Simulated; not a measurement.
# Sn2O2Yb6, PBE: a self-consistent calculation at fixed positions

Program: an electronic-structure code (development build), plane waves with its own PAW datasets. The cell is strained, with displaced atoms. It was generated, and needn't be a real material.

## Input

Lengths are in Å, energies in eV and positions fractional. Keys for the starting density, mixing and convergence are left out.

```yaml
crystal:
  lattice:
    - [9.461916, 0.006886, 0.005288]
    - [0.003443, 4.730358, -0.001026]
    - [0.002644, -0.001026, 4.735562]
  atoms:
    - { symbol: Sn, position: [0.991121, 0.990912, 0.01741] }
    - { symbol: Sn, position: [0.518915, 0.994102, 0.936449] }
    - { symbol: O, position: [0.230593, 0.526875, 0.545816] }
    - { symbol: O, position: [0.771887, 0.528758, 0.479183] }
    - { symbol: Yb, position: [0.023734, 0.43011, 0.498128] }
    - { symbol: Yb, position: [0.487629, 0.488146, 0.495306] }
    - { symbol: Yb, position: [0.272528, 0.048199, 0.541902] }
    - { symbol: Yb, position: [0.754868, 0.993503, 0.473104] }
    - { symbol: Yb, position: [0.274873, 0.52903, 0.994169] }
    - { symbol: Yb, position: [0.755343, 0.505885, 0.041523] }
kpoints:
  mp_grid: { grid: [2, 4, 4], shift: [0.0, 0.0, 0.5] }
magnetization:
  spin_polarized: false
scf:
  occupations: { method: fermi_dirac }
  lower_state_search: "off"
hamiltonian:
  pseudopotentials: { kind: paw }
  xc: pbe
basis:
  ecutwfc: 420
```

## Result

- Free energy: -95961.5944 eV per cell, -9596.1594 eV per atom (its zero depends on the PAW datasets)
- Energy extrapolated to zero smearing: -95961.4550 eV per cell
- Valence electrons: 184
- k-points at the start of the run: 16
- Spin: not polarised

Electrons near each atom are the smooth valence density's integral over a sphere (radii in Å: Sn 1.40, O 0.95, Yb 1.40). The spheres may overlap, only waves up to 11 Å⁻¹ are summed, and the values aren't ionic charges.

| Atom | Electrons |
|---|---|
| Sn 1 | 12.37 |
| Sn 2 | 12.42 |
| O 3 | 5.78 |
| O 4 | 5.71 |
| Yb 5 | 22.34 |
| Yb 6 | 22.21 |
| Yb 7 | 22.26 |
| Yb 8 | 22.22 |
| Yb 9 | 22.26 |
| Yb 10 | 22.29 |

Long-wave Fourier components of the smooth valence density, as its integral over the cell times exp(-iG·r), in electrons:

| h k l | d, Å | Re | Im |
|---|---|---|---|
| 1 0 0 | 9.462 | -3.90 | -2.40 |
| 0 0 1 | 4.736 | -29.1 | 0.49 |
| 2 0 0 | 4.731 | -28.0 | 10.4 |
| 0 1 0 | 4.730 | -27.2 | -7.99 |
| 1 0 1 | 4.237 | 15.0 | -0.96 |
| 1 1 0 | 4.234 | -4.34 | 0.48 |
| 1 0 -1 | 4.233 | -16.4 | 10.8 |
| 1 -1 0 | 4.229 | 6.23 | 12.4 |
| 2 0 1 | 3.349 | -7.77 | 5.51 |
| 2 1 0 | 3.348 | -6.94 | -8.56 |
| 0 1 -1 | 3.347 | -9.08 | 8.31 |
| 0 1 1 | 3.346 | -6.66 | 23.8 |
| 2 0 -1 | 3.345 | -8.65 | -1.43 |
| 2 -1 0 | 3.343 | -3.76 | 8.49 |

This state isn't known to be the ground state.
